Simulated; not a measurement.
# Pt5Zn2, a composed functional: a self-consistent calculation at fixed positions

Program: an electronic-structure code (development build), plane waves with its own PAW datasets. The cell is a crystal's, with a point defect. It was generated, and needn't be a real material.

## Input

Lengths are in Å, energies in eV and positions fractional. Keys for the starting density, mixing and convergence are left out.

```yaml
crystal:
  lattice:
    - [7.878619, 0.166687, -0.036659]
    - [0.083343, 3.870409, -0.091995]
    - [-0.018329, -0.091995, 3.956458]
  atoms:
    - { symbol: Pt, position: [0.030926, 0.374894, 0.466926] }
    - { symbol: Pt, position: [0.486642, 0.542355, 0.481383] }
    - { symbol: Pt, position: [0.26122, 0.911447, 0.506533] }
    - { symbol: Pt, position: [0.22865, 0.543436, 0.944188] }
    - { symbol: Pt, position: [0.762344, 0.528625, 2.0e-05] }
    - { symbol: Zn, position: [0.013914, 0.006602, 0.012871] }
    - { symbol: Zn, position: [0.485502, 0.027148, 0.995224] }
kpoints:
  mp_grid: { grid: [3, 5, 5], shift: [0.5, 0.0, 0.0] }
magnetization:
  spin_polarized: false
scf:
  occupations: { method: fermi_dirac }
  lower_state_search: "off"
hamiltonian:
  pseudopotentials: { kind: paw }
  xc: { exchange: r2scan, correlation: pbesol }
basis:
  ecutwfc: 500
```

## Result

- Free energy: -69410.4841 eV per cell, -9915.7834 eV per atom (its zero depends on the PAW datasets)
- Energy extrapolated to zero smearing: -69410.4142 eV per cell
- Valence electrons: 114
- k-points at the start of the run: 38
- Spin: not polarised

Electrons near each atom are the smooth valence density's integral over a sphere (radii in Å: Pt 1.40, Zn 1.40). The spheres may overlap, only waves up to 11 Å⁻¹ are summed, and the values aren't ionic charges.

| Atom | Electrons |
|---|---|
| Pt 1 | 17.28 |
| Pt 2 | 17.21 |
| Pt 3 | 17.69 |
| Pt 4 | 17.45 |
| Pt 5 | 16.74 |
| Zn 6 | 11.74 |
| Zn 7 | 11.26 |

Long-wave Fourier components of the smooth valence density, as its integral over the cell times exp(-iG·r), in electrons:

| h k l | d, Å | Re | Im |
|---|---|---|---|
| 1 0 0 | 7.873 | 2.12 | -23.0 |
| 0 0 1 | 3.953 | 5.34 | 0.30 |
| 2 0 0 | 3.937 | 5.03 | -2.33 |
| 0 1 0 | 3.865 | -17.5 | 4.97 |
| 1 0 -1 | 3.544 | -0.33 | 16.5 |
| 1 1 0 | 3.529 | 6.23 | -20.3 |
| 1 0 1 | 3.522 | 7.83 | 13.3 |
| 1 -1 0 | 3.413 | -5.68 | 0.88 |
| 0 1 -1 | 2.830 | 7.24 | 2.55 |
| 2 1 0 | 2.818 | 7.01 | -12.2 |
| 2 0 -1 | 2.800 | -12.5 | 7.07 |
| 2 0 1 | 2.779 | -12.1 | -7.58 |
| 2 -1 0 | 2.701 | 13.2 | 18.2 |
| 0 1 1 | 2.701 | 2.70 | 0.85 |

This state isn't known to be the ground state.
